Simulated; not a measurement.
# Si2Cl6Ni2, BLYP: a self-consistent calculation at fixed positions

Program: an electronic-structure code (development build), plane waves with its own PAW datasets. The cell is a known structure type with other elements put in, at an estimated volume. It was generated, and needn't be a real material.

## Input

Lengths are in Å, energies in eV and positions fractional. Keys for the starting density, mixing and convergence are left out.

```yaml
crystal:
  lattice:
    - [6.379554, 0.0, 0.0]
    - [-3.189777, 5.524859, 0.0]
    - [0.0, 0.0, 5.417347]
  atoms:
    - { symbol: Si, position: [0.3333, 0.6667, 0.75] }
    - { symbol: Si, position: [0.6666, 0.3333, 0.25] }
    - { symbol: Cl, position: [0.1566, 0.8434, 0.25] }
    - { symbol: Cl, position: [0.3132, 0.1566, 0.75] }
    - { symbol: Cl, position: [0.1566, 0.3132, 0.25] }
    - { symbol: Cl, position: [0.8434, 0.1566, 0.75] }
    - { symbol: Cl, position: [0.6868, 0.8434, 0.25] }
    - { symbol: Cl, position: [0.8434, 0.6868, 0.75] }
    - { symbol: Ni, position: [0.0, 0.0, 0.0] }
    - { symbol: Ni, position: [0.0, 0.0, 0.5] }
kpoints:
  mp_grid: { grid: [3, 3, 4], shift: [0.0, 0.0, 0.0] }
magnetization:
  spin_polarized: false
scf:
  occupations: { method: fermi_dirac }
  lower_state_search: "off"
hamiltonian:
  pseudopotentials: { kind: paw }
  xc: blyp
total_charge: 2
basis:
  ecutwfc: 420
```

## Result

- Free energy: -19496.0790 eV per cell, -1949.6079 eV per atom (its zero depends on the PAW datasets)
- Energy extrapolated to zero smearing: -19495.9603 eV per cell
- Valence electrons: 84
- k-points at the start of the run: 12
- Spin: not polarised

Electrons near each atom are the smooth valence density's integral over a sphere (radii in Å: Si 1.40, Cl 1.28, Ni 1.38). The spheres may overlap, only waves up to 11 Å⁻¹ are summed, and the values aren't ionic charges.

| Atom | Electrons |
|---|---|
| Si 1 | 2.19 |
| Si 2 | 2.19 |
| Cl 3 | 6.24 |
| Cl 4 | 6.24 |
| Cl 5 | 6.24 |
| Cl 6 | 6.24 |
| Cl 7 | 6.24 |
| Cl 8 | 6.24 |
| Ni 9 | 18.29 |
| Ni 10 | 18.29 |

Long-wave Fourier components of the smooth valence density, as its integral over the cell times exp(-iG·r), in electrons:

| h k l | d, Å | Re | Im |
|---|---|---|---|
| 0 1 0 | 5.525 | 38.3 | 0.00 |
| 1 0 0 | 5.525 | 38.3 | 0.00 |
| 1 -1 0 | 5.525 | 38.3 | 0.00 |
| 0 1 1 | 3.868 | 4.23 | 0.00 |
| 0 1 -1 | 3.868 | -4.23 | 0.00 |
| 1 0 1 | 3.868 | -4.23 | 0.00 |
| 1 0 -1 | 3.868 | 4.23 | 0.00 |
| 1 -1 1 | 3.868 | 4.23 | 0.00 |
| 1 -1 -1 | 3.868 | -4.23 | 0.00 |
| 1 1 0 | 3.190 | 22.5 | 0.00 |
| 1 -2 0 | 3.190 | 22.5 | 0.00 |
| 2 -1 0 | 3.190 | 22.5 | 0.00 |
| 0 2 0 | 2.762 | 16.3 | 0.00 |
| 2 0 0 | 2.762 | 16.3 | 0.00 |

This state isn't known to be the ground state.
